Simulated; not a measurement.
# IrF9BaVK, r2SCAN +U: a self-consistent calculation at fixed positions

Program: an electronic-structure code (development build), plane waves with its own PAW datasets. The cell is a stack of two films. It was generated, and needn't be a real material.

## Input

Lengths are in Å, energies in eV and positions fractional. Keys for the starting density, mixing and convergence are left out.

```yaml
crystal:
  lattice:
    - [4.465244, -0.017458, -0.033066]
    - [-0.306819, -4.472637, -0.021519]
    - [-0.070965, 0.051588, 9.724639]
  atoms:
    - { symbol: Ir, position: [0.357468, 0.278849, 0.094859] }
    - { symbol: F, position: [0.699708, 0.537659, 0.057538] }
    - { symbol: F, position: [0.567923, 0.164924, 0.274093] }
    - { symbol: F, position: [0.283377, 0.564319, 0.219278] }
    - { symbol: F, position: [0.057046, 0.014276, 0.129317] }
    - { symbol: F, position: [0.021542, 0.245674, 0.489544] }
    - { symbol: F, position: [0.334777, 0.856625, 0.531288] }
    - { symbol: Ba, position: [0.801459, 0.726503, 0.369099] }
    - { symbol: V, position: [0.670624, 0.975079, 0.840766] }
    - { symbol: F, position: [0.185129, 0.983524, 0.845093] }
    - { symbol: F, position: [0.69, 0.958624, 0.662194] }
    - { symbol: F, position: [0.693715, 0.471746, 0.847519] }
    - { symbol: K, position: [0.22538, 0.486682, 0.662327] }
kpoints:
  mp_grid: { grid: [4, 4, 2], shift: [0.0, 0.0, 0.0] }
magnetization:
  spin_polarized: false
scf:
  occupations: { method: fermi_dirac, width: 0.0712 }
  lower_state_search: "off"
hamiltonian:
  pseudopotentials: { kind: paw }
  xc: r2scan
  hubbard: { projectors: atomic, sites: [{ species: V, l: d, u_eff: 4.3 }] }
basis:
  ecutwfc: 500
```

## Result

- Free energy: -29658.2659 eV per cell, -2281.4051 eV per atom (its zero depends on the PAW datasets)
- Energy extrapolated to zero smearing: -29658.2520 eV per cell
- Valence electrons: 112
- k-points at the start of the run: 20
- Spin: not polarised

Electrons near each atom are the smooth valence density's integral over a sphere (radii in Å: Ir 1.40, F 0.96, Ba 1.40, V 1.40, K 1.40). The spheres may overlap, only waves up to 11 Å⁻¹ are summed, and the values aren't ionic charges.

| Atom | Electrons |
|---|---|
| Ir 1 | 16.66 |
| F 2 | 6.79 |
| F 3 | 6.70 |
| F 4 | 6.83 |
| F 5 | 6.85 |
| F 6 | 6.74 |
| F 7 | 6.74 |
| Ba 8 | 7.34 |
| V 9 | 12.11 |
| F 10 | 6.69 |
| F 11 | 6.73 |
| F 12 | 6.72 |
| K 13 | 8.10 |

Eigenvalues of the Hubbard occupation matrices (for one spin):

- V 9 3d: 0.14 0.16 0.18 0.38 1.00

Long-wave Fourier components of the smooth valence density, as its integral over the cell times exp(-iG·r), in electrons:

| h k l | d, Å | Re | Im |
|---|---|---|---|
| 0 0 1 | 9.723 | 11.2 | -0.91 |
| 0 0 2 | 4.862 | -5.53 | -9.38 |
| 0 1 0 | 4.474 | 7.85 | -8.23 |
| 1 0 0 | 4.456 | -11.9 | -2.47 |
| 0 1 -1 | 4.080 | 5.72 | -20.2 |
| 1 0 -1 | 4.074 | 0.62 | 1.87 |
| 0 1 1 | 4.048 | -11.9 | 0.61 |
| 1 0 1 | 4.027 | -19.6 | 3.11 |
| 1 0 -2 | 3.310 | 28.8 | -6.30 |
| 0 1 -2 | 3.309 | 5.05 | -11.3 |
| 0 1 2 | 3.275 | -11.6 | 5.28 |
| 1 -1 0 | 3.264 | 9.36 | 2.04 |
| 1 0 2 | 3.260 | -14.5 | -3.01 |
| 0 0 3 | 3.241 | -20.7 | -4.88 |

This state isn't known to be the ground state.
